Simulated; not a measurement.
# Mn9Zn3N3, PBEsol: a self-consistent calculation at fixed positions

Program: an electronic-structure code (development build), plane waves with its own PAW datasets. The cell is a slab in vacuum. It was generated, and needn't be a real material.

## Input

Lengths are in Å, energies in eV and positions fractional. Keys for the starting density, mixing and convergence are left out.

```yaml
crystal:
  lattice:
    - [3.937494, 0.0, 0.0]
    - [0.026235, 5.589204, 0.0]
    - [0.0, 0.0, 24.06663838]
  atoms:
    - { symbol: Mn, position: [0.532961, 0.651627, 0.36130562] }
    - { symbol: Mn, position: [0.498457, 0.129739, 0.46499892] }
    - { symbol: Mn, position: [0.472097, 0.621905, 0.58796367] }
    - { symbol: Mn, position: [0.994502, 0.931504, 0.41352089] }
    - { symbol: Mn, position: [0.989053, 0.362345, 0.53034796] }
    - { symbol: Mn, position: [0.979352, 0.875496, 0.64211122] }
    - { symbol: Mn, position: [0.536846, 0.139436, 0.35318601] }
    - { symbol: Mn, position: [0.459375, 0.635706, 0.47015531] }
    - { symbol: Mn, position: [0.481703, 0.160631, 0.58466803] }
    - { symbol: Zn, position: [0.005987, 0.370067, 0.41527896] }
    - { symbol: Zn, position: [0.978892, 0.874086, 0.52767593] }
    - { symbol: Zn, position: [0.987264, 0.3799, 0.64681399] }
    - { symbol: "N", position: [0.467075, 0.895, 0.41160123] }
    - { symbol: "N", position: [0.495143, 0.381977, 0.51995439] }
    - { symbol: "N", position: [0.489586, 0.868549, 0.6452276] }
kpoints:
  mp_grid: { grid: [5, 3, 1], shift: [0.0, 0.5, 0.0] }
magnetization:
  spin_polarized: false
scf:
  occupations: { method: fermi_dirac }
  lower_state_search: "off"
hamiltonian:
  pseudopotentials: { kind: paw }
  xc: pbesol
efield:
  axis: 3
  dipole_correction: true
basis:
  ecutwfc: 420
```

## Result

- Free energy: -45788.0356 eV per cell, -3052.5357 eV per atom (its zero depends on the PAW datasets)
- Energy extrapolated to zero smearing: -45787.5105 eV per cell
- Valence electrons: 186
- k-points at the start of the run: 8
- Spin: not polarised

Electrons near each atom are the smooth valence density's integral over a sphere (radii in Å: Mn 1.40, Zn 1.40, N 1.02). The spheres may overlap, only waves up to 11 Å⁻¹ are summed, and the values aren't ionic charges.

| Atom | Electrons |
|---|---|
| Mn 1 | 14.52 |
| Mn 2 | 15.18 |
| Mn 3 | 14.66 |
| Mn 4 | 14.96 |
| Mn 5 | 14.81 |
| Mn 6 | 14.60 |
| Mn 7 | 14.33 |
| Mn 8 | 14.90 |
| Mn 9 | 14.59 |
| Zn 10 | 11.37 |
| Zn 11 | 11.27 |
| Zn 12 | 11.06 |
| N 13 | 5.20 |
| N 14 | 5.08 |
| N 15 | 4.76 |

Long-wave Fourier components of the smooth valence density, as its integral over the cell times exp(-iG·r), in electrons:

| h k l | d, Å | Re | Im |
|---|---|---|---|
| 0 0 1 | 24.067 | -151 | 0.25 |
| 0 0 2 | 12.033 | 70.4 | 0.85 |
| 0 0 3 | 8.022 | 6.81 | -3.10 |
| 0 0 4 | 6.017 | -40.6 | 4.69 |
| 0 1 0 | 5.589 | 7.28 | -0.73 |
| 0 1 1 | 5.444 | -6.14 | -1.97 |
| 0 1 -1 | 5.444 | -2.25 | 6.49 |
| 0 1 2 | 5.069 | -1.98 | 1.94 |
| 0 1 -2 | 5.069 | -3.66 | -13.5 |
| 0 0 5 | 4.813 | 27.9 | -3.90 |
| 0 1 3 | 4.586 | 12.3 | -1.14 |
| 0 1 -3 | 4.586 | 5.51 | 18.7 |
| 0 1 4 | 4.095 | -18.2 | 1.66 |
| 0 1 -4 | 4.095 | -2.77 | -19.2 |

This state isn't known to be the ground state.
